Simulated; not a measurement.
# RbAg4P3, a composed functional: a self-consistent calculation at fixed positions

Program: an electronic-structure code (development build), plane waves with its own PAW datasets. The cell is a known structure type with other elements put in, at an estimated volume. It was generated, and needn't be a real material.

## Input

Lengths are in Å, energies in eV and positions fractional. Keys for the starting density, mixing and convergence are left out.

```yaml
crystal:
  lattice:
    - [4.227147, 0.0, 0.0]
    - [-2.113574, 3.660822, 0.0]
    - [-2.113574, 1.220274, 11.451643]
  atoms:
    - { symbol: Rb, position: [0.5, 0.5, 0.5] }
    - { symbol: Ag, position: [0.09027, 0.90973, 0.27081] }
    - { symbol: Ag, position: [0.90973, 0.09027, 0.72919] }
    - { symbol: Ag, position: [0.30177, 0.69823, 0.90531] }
    - { symbol: Ag, position: [0.69823, 0.30177, 0.09469] }
    - { symbol: P, position: [0.22904, 0.77096, 0.68712] }
    - { symbol: P, position: [0.77096, 0.22904, 0.31288] }
    - { symbol: P, position: [0.0, 0.0, 0.0] }
kpoints:
  mp_grid: { grid: [3, 3, 1], shift: [0, 0, 0] }
magnetization:
  spin_polarized: false
scf:
  occupations: { method: cold, width: 0.0677 }
hamiltonian:
  pseudopotentials: { kind: paw }
  xc:
    exchange: hjs_pbesol
    correlation: pbesol
    exx: { coeff: 0.187, omega: 0.244 }
total_charge: -2
basis:
  ecutwfc: 420
```

## Result

The hybrid ran on the mesh above. Its free energy and density were then corrected to a 5×5×2 mesh, by adding the change that a PBEsol run showed between the two meshes.

- Free energy: -35594.5211 eV per cell, -4449.3151 eV per atom (its zero depends on the PAW datasets)
- Valence electrons: 102
- k-points at the start of the run: 4
- Spin: not polarised

Electrons near each atom are the smooth valence density's integral over a sphere (radii in Å: Rb 1.40, Ag 1.40, P 1.39). The spheres may overlap, only waves up to 11 Å⁻¹ are summed, and the values aren't ionic charges.

| Atom | Electrons |
|---|---|
| Rb 1 | 7.59 |
| Ag 2 | 18.29 |
| Ag 3 | 18.29 |
| Ag 4 | 18.19 |
| Ag 5 | 18.19 |
| P 6 | 4.70 |
| P 7 | 4.70 |
| P 8 | 4.47 |

Long-wave Fourier components of the smooth valence density, as its integral over the cell times exp(-iG·r), in electrons:

| h k l | d, Å | Re | Im |
|---|---|---|---|
| 0 0 1 | 11.452 | 18.3 | 0.00 |
| 0 0 2 | 5.726 | -14.7 | 0.00 |
| 0 0 3 | 3.817 | 7.45 | 0.00 |
| 1 -1 -1 | 3.640 | 12.9 | 0.00 |
| 1 0 0 | 3.640 | 12.9 | 0.00 |
| 0 1 0 | 3.640 | 12.9 | 0.00 |
| 1 -1 0 | 3.580 | -7.85 | 0.00 |
| 1 0 -1 | 3.580 | -7.84 | 0.00 |
| 0 1 1 | 3.580 | -7.84 | 0.00 |
| 1 0 1 | 3.368 | 0.58 | 0.00 |
| 1 -1 -2 | 3.368 | 0.56 | 0.00 |
| 0 1 -1 | 3.368 | 0.58 | 0.00 |
| 1 -1 1 | 3.231 | -51.8 | 0.00 |
| 1 0 -2 | 3.231 | -51.8 | 0.00 |

This state isn't known to be the ground state.
